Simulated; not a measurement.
# Pd2GdTe2, PBE +U: a self-consistent calculation at fixed positions

Program: an electronic-structure code (development build), plane waves with its own PAW datasets. The cell is a crystal's, with a point defect. It was generated, and needn't be a real material.

## Input

Lengths are in Å, energies in eV and positions fractional. Keys for the starting density, mixing and convergence are left out.

```yaml
crystal:
  lattice:
    - [4.132636, 0.000291, -0.001409]
    - [0.000291, 4.132692, -0.003657]
    - [-0.00298, -0.007738, 8.740179]
  atoms:
    - { symbol: Pd, position: [0.094359, 0.036738, 0.966661] }
    - { symbol: Pd, position: [0.472561, 0.454881, 0.965634] }
    - { symbol: Gd, position: [0.518689, 0.973106, 0.746439] }
    - { symbol: Te, position: [0.986172, 0.465319, 0.608689] }
    - { symbol: Te, position: [0.422976, 0.00065, 0.353345] }
kpoints:
  mp_grid: { grid: [4, 4, 2], shift: [0.0, 0.0, 0.5] }
magnetization:
  spin_polarized: true
scf:
  occupations: { method: fermi_dirac }
hamiltonian:
  pseudopotentials: { kind: paw }
  xc: pbe
  hubbard:
    projectors: all-electron-ortho-atomic
    sites:
      - { species: Gd, l: f, u_eff: 3.32 }
      - { species: Pd, l: d, u_eff: 3.14 }
basis:
  ecutwfc: 420
```

## Result

- Free energy: -37236.3054 eV per cell, -7447.2611 eV per atom (its zero depends on the PAW datasets)
- Energy extrapolated to zero smearing: -37236.2819 eV per cell
- Valence electrons: 86
- k-points at the start of the run: 16
- Spin: collinear
- Total spin moment of the cell: about 7.0 μB

Electrons near each atom are the smooth valence density's integral over a sphere (radii in Å: Pd 1.40, Gd 1.40, Te 1.40). The spheres may overlap, only waves up to 11 Å⁻¹ are summed, and the values aren't ionic charges. The spin moments are the program's own, from other spheres that don't overlap.

| Atom | Electrons | Spin moment, μB |
|---|---|---|
| Pd 1 | 17.34 | -0.02 |
| Pd 2 | 17.33 | -0.02 |
| Gd 3 | 15.76 | 6.95 |
| Te 4 | 14.07 | -0.04 |
| Te 5 | 13.82 | -0.02 |

Long-wave Fourier components of the smooth valence density, as its integral over the cell times exp(-iG·r), in electrons:

| h k l | d, Å | Re | Im |
|---|---|---|---|
| 0 0 1 | 8.740 | 12.5 | 21.2 |
| 0 0 2 | 4.370 | 12.3 | 11.3 |
| 0 1 0 | 4.133 | 13.1 | -7.66 |
| 1 0 0 | 4.133 | -13.7 | -13.3 |
| 0 1 -1 | 3.739 | 0.68 | -1.27 |
| 1 0 -1 | 3.737 | -0.41 | -9.46 |
| 1 0 1 | 3.735 | -8.40 | -5.28 |
| 0 1 1 | 3.733 | 2.52 | -8.52 |
| 0 1 -2 | 3.005 | -14.9 | -25.0 |
| 1 0 -2 | 3.004 | 4.06 | 9.85 |
| 1 0 2 | 3.002 | 21.3 | -25.2 |
| 0 1 2 | 3.000 | -13.6 | 9.89 |
| 1 1 0 | 2.922 | -8.79 | -10.8 |
| 1 -1 0 | 2.922 | -4.75 | -5.59 |

This state isn't known to be the ground state.
